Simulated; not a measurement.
# Cs2Se6Y2Zn2O, r2SCAN: a self-consistent calculation at fixed positions

Program: an electronic-structure code (development build), plane waves with its own PAW datasets. The cell is a crystal's, with a point defect. It was generated, and needn't be a real material.

## Input

Lengths are in Å, energies in eV and positions fractional. Keys for the starting density, mixing and convergence are left out.

```yaml
crystal:
  lattice:
    - [4.212645, 0.000704, 0.000185]
    - [2.104977, -8.048188, -0.001113]
    - [-0.000488, -0.001666, -11.124658]
  atoms:
    - { symbol: Cs, position: [0.754696, 0.527677, 0.756002] }
    - { symbol: Cs, position: [0.267731, 0.486199, 0.246974] }
    - { symbol: Se, position: [0.389078, 0.226828, 0.944729] }
    - { symbol: Se, position: [0.625636, 0.770839, 0.444042] }
    - { symbol: Se, position: [0.613266, 0.763497, 0.064679] }
    - { symbol: Se, position: [0.35752, 0.228037, 0.555727] }
    - { symbol: "Y", position: [0.008981, 0.003552, 0.997981] }
    - { symbol: "Y", position: [0.010732, 0.994221, 0.520952] }
    - { symbol: Se, position: [0.062761, 0.89028, 0.74968] }
    - { symbol: Se, position: [0.961658, 0.109032, 0.246316] }
    - { symbol: Zn, position: [0.478798, 0.057322, 0.746183] }
    - { symbol: Zn, position: [0.551006, 0.91111, 0.251279] }
    - { symbol: O, position: [0.203162, 0.578678, 0.971449] }
kpoints:
  mp_grid: { grid: [5, 3, 2], shift: [0.0, 0.0, 0.5] }
magnetization:
  spin_polarized: false
scf:
  occupations: { method: fermi_dirac }
  lower_state_search: "off"
hamiltonian:
  pseudopotentials: { kind: paw }
  xc: r2scan
total_charge: -1
basis:
  ecutwfc: 500
```

## Result

- Free energy: -59187.5438 eV per cell, -4552.8880 eV per atom (its zero depends on the PAW datasets)
- Energy extrapolated to zero smearing: -59187.4554 eV per cell
- Valence electrons: 167
- k-points at the start of the run: 15
- Spin: not polarised

Electrons near each atom are the smooth valence density's integral over a sphere (radii in Å: Cs 1.40, Se 1.40, Y 1.40, Zn 1.40, O 0.95). The spheres may overlap, only waves up to 11 Å⁻¹ are summed, and the values aren't ionic charges.

| Atom | Electrons |
|---|---|
| Cs 1 | 6.71 |
| Cs 2 | 6.71 |
| Se 3 | 15.09 |
| Se 4 | 15.16 |
| Se 5 | 15.06 |
| Se 6 | 15.14 |
| Y 7 | 8.76 |
| Y 8 | 8.83 |
| Se 9 | 15.26 |
| Se 10 | 15.12 |
| Zn 11 | 11.30 |
| Zn 12 | 11.31 |
| O 13 | 5.37 |

Long-wave Fourier components of the smooth valence density, as its integral over the cell times exp(-iG·r), in electrons:

| h k l | d, Å | Re | Im |
|---|---|---|---|
| 0 0 1 | 11.125 | 6.18 | 1.60 |
| 0 1 0 | 8.049 | 50.0 | 5.75 |
| 0 1 1 | 6.522 | 3.44 | 3.36 |
| 0 1 -1 | 6.520 | -15.5 | 0.32 |
| 0 0 2 | 5.562 | 2.38 | -1.97 |
| 0 1 2 | 4.577 | -13.3 | -4.93 |
| 0 1 -2 | 4.575 | -12.3 | 3.47 |
| 1 0 0 | 4.076 | -16.2 | -6.80 |
| 1 1 0 | 4.075 | -21.0 | 0.97 |
| 0 2 0 | 4.024 | -7.54 | -4.51 |
| 1 0 -1 | 3.827 | -16.6 | -5.55 |
| 1 0 1 | 3.827 | 16.6 | -2.16 |
| 1 1 -1 | 3.826 | 20.6 | 4.46 |
| 1 1 1 | 3.826 | -12.6 | 6.23 |

This state isn't known to be the ground state.
